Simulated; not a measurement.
# In8Fe4Mn2, a composed functional: a self-consistent calculation at fixed positions

Program: an electronic-structure code (development build), plane waves with its own PAW datasets. The cell is a known structure type with other elements put in, at an estimated volume. It was generated, and needn't be a real material.

## Input

Lengths are in Å, energies in eV and positions fractional. Keys for the starting density, mixing and convergence are left out.

```yaml
crystal:
  lattice:
    - [0.0, 5.457037, 5.457037]
    - [5.457037, 0.0, 5.457037]
    - [5.457037, 5.457037, 0.0]
  atoms:
    - { symbol: In, position: [0.2639, 0.2639, 0.2639] }
    - { symbol: In, position: [0.2917, 0.7361, 0.7361] }
    - { symbol: In, position: [0.2639, 0.2639, 0.7083] }
    - { symbol: In, position: [0.7361, 0.2917, 0.7361] }
    - { symbol: In, position: [0.7083, 0.2639, 0.2639] }
    - { symbol: In, position: [0.7361, 0.7361, 0.7361] }
    - { symbol: In, position: [0.2639, 0.7083, 0.2639] }
    - { symbol: In, position: [0.7361, 0.7361, 0.2917] }
    - { symbol: Fe, position: [0.5, 0.5, 0.5] }
    - { symbol: Fe, position: [0.0, 0.5, 0.5] }
    - { symbol: Fe, position: [0.5, 0.5, 0.0] }
    - { symbol: Fe, position: [0.5, 0.0, 0.5] }
    - { symbol: Mn, position: [0.125, 0.125, 0.125] }
    - { symbol: Mn, position: [0.875, 0.875, 0.875] }
kpoints:
  mp_grid: { grid: [3, 3, 3], shift: [0.0, 0.0, 0.0] }
magnetization:
  spin_polarized: false
scf:
  occupations: { method: fermi_dirac }
  lower_state_search: "off"
hamiltonian:
  pseudopotentials: { kind: paw }
  xc:
    exchange: { pbe: { weight: 1.0, kappa: 0.615, mu: 0.1161 } }
    correlation: lyp
basis:
  ecutwfc: 420
```

## Result

- Free energy: -69507.0909 eV per cell, -4964.7922 eV per atom (its zero depends on the PAW datasets)
- Energy extrapolated to zero smearing: -69506.4624 eV per cell
- Valence electrons: 198
- k-points at the start of the run: 4
- Spin: not polarised

Electrons near each atom are the smooth valence density's integral over a sphere (radii in Å: In 1.40, Fe 1.40, Mn 1.40). The spheres may overlap, only waves up to 11 Å⁻¹ are summed, and the values aren't ionic charges.

| Atom | Electrons |
|---|---|
| In 1 | 11.60 |
| In 2 | 11.60 |
| In 3 | 11.60 |
| In 4 | 11.60 |
| In 5 | 11.60 |
| In 6 | 11.60 |
| In 7 | 11.60 |
| In 8 | 11.60 |
| Fe 9 | 15.70 |
| Fe 10 | 15.70 |
| Fe 11 | 15.70 |
| Fe 12 | 15.70 |
| Mn 13 | 14.25 |
| Mn 14 | 14.25 |

Long-wave Fourier components of the smooth valence density, as its integral over the cell times exp(-iG·r), in electrons:

| h k l | d, Å | Re | Im |
|---|---|---|---|
| 0 0 1 | 6.301 | -21.8 | 0.00 |
| 0 1 0 | 6.301 | -21.8 | 0.00 |
| 1 0 0 | 6.301 | -21.8 | 0.00 |
| 1 1 1 | 6.301 | 21.8 | 0.00 |
| 0 1 -1 | 3.859 | 25.8 | 0.00 |
| 1 0 -1 | 3.859 | 25.8 | 0.00 |
| 1 1 2 | 3.859 | -25.8 | 0.00 |
| 1 2 1 | 3.859 | -25.8 | 0.00 |
| 1 -1 0 | 3.859 | 25.8 | 0.00 |
| 2 1 1 | 3.859 | -25.8 | 0.00 |
| 0 1 2 | 3.291 | -36.6 | 0.00 |
| 0 2 1 | 3.291 | -36.6 | 0.00 |
| 1 0 2 | 3.291 | -36.6 | 0.00 |
| 1 1 -1 | 3.291 | 36.6 | 0.00 |

This state isn't known to be the ground state.
